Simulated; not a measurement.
# Pd6Cd2, a composed functional: a self-consistent calculation at fixed positions

Program: an electronic-structure code (development build), plane waves with its own PAW datasets. The cell is a known structure type with other elements put in, then strained and with its atoms displaced. It was generated, and needn't be a real material.

## Input

Lengths are in Å, energies in eV and positions fractional. Keys for the starting density, mixing and convergence are left out.

```yaml
crystal:
  lattice:
    - [-0.003688, 0.061506, 6.28492]
    - [4.743513, -3.451215, 3.104421]
    - [4.844748, 3.58897, -3.110361]
  atoms:
    - { symbol: Pd, position: [0.512641, 0.009297, 0.472412] }
    - { symbol: Pd, position: [0.006065, 0.01143, 0.569156] }
    - { symbol: Pd, position: [0.474987, 0.519602, 0.028746] }
    - { symbol: Pd, position: [0.010104, 0.544519, 0.071201] }
    - { symbol: Cd, position: [0.474788, 0.981982, 0.970914] }
    - { symbol: Pd, position: [0.469264, 0.485055, 0.484272] }
    - { symbol: Pd, position: [0.143107, 0.443284, 0.538885] }
    - { symbol: Cd, position: [0.03783, 0.997988, 0.041102] }
kpoints:
  mp_grid: { grid: [2, 2, 2], shift: [0, 0, 0] }
magnetization:
  spin_polarized: false
scf:
  occupations: { method: fermi_dirac }
hamiltonian:
  pseudopotentials: { kind: paw }
  xc: { exchange: pbesol, correlation: pbesol, exx: { coeff: 0.263 } }
basis:
  ecutwfc: 420
```

## Result

The hybrid ran on the mesh above. Its free energy and density were then corrected to a 4×3×3 mesh, by adding the change that a PBEsol run showed between the two meshes.

- Free energy: -57978.7179 eV per cell, -7247.3397 eV per atom (its zero depends on the PAW datasets)
- Valence electrons: 148
- k-points at the start of the run: 8
- Spin: not polarised

Electrons near each atom are the smooth valence density's integral over a sphere (radii in Å: Pd 1.40, Cd 1.40). The spheres may overlap, only waves up to 11 Å⁻¹ are summed, and the values aren't ionic charges.

| Atom | Electrons |
|---|---|
| Pd 1 | 16.96 |
| Pd 2 | 16.97 |
| Pd 3 | 16.94 |
| Pd 4 | 17.00 |
| Cd 5 | 18.50 |
| Pd 6 | 17.10 |
| Pd 7 | 17.10 |
| Cd 8 | 18.46 |

Long-wave Fourier components of the smooth valence density, as its integral over the cell times exp(-iG·r), in electrons:

| h k l | d, Å | Re | Im |
|---|---|---|---|
| 0 0 1 | 5.783 | 2.98 | -4.81 |
| 0 1 0 | 5.629 | 5.03 | -0.51 |
| 1 0 -1 | 5.259 | 3.58 | 2.46 |
| 1 1 0 | 5.252 | 2.74 | 10.1 |
| 0 1 1 | 4.793 | 8.16 | 25.6 |
| 1 0 0 | 4.752 | -5.49 | -24.0 |
| 1 1 -1 | 4.660 | -0.53 | -15.9 |
| 0 1 -1 | 3.549 | 1.86 | 5.74 |
| 1 1 1 | 3.405 | 2.51 | -12.6 |
| 1 0 -2 | 3.374 | -6.84 | 19.7 |
| 1 -1 -1 | 3.345 | -3.28 | -19.0 |
| 1 2 0 | 3.309 | -0.89 | -21.4 |
| 2 1 -1 | 3.142 | -3.63 | -9.89 |
| 1 0 1 | 2.985 | 5.25 | 4.09 |

This state isn't known to be the ground state.
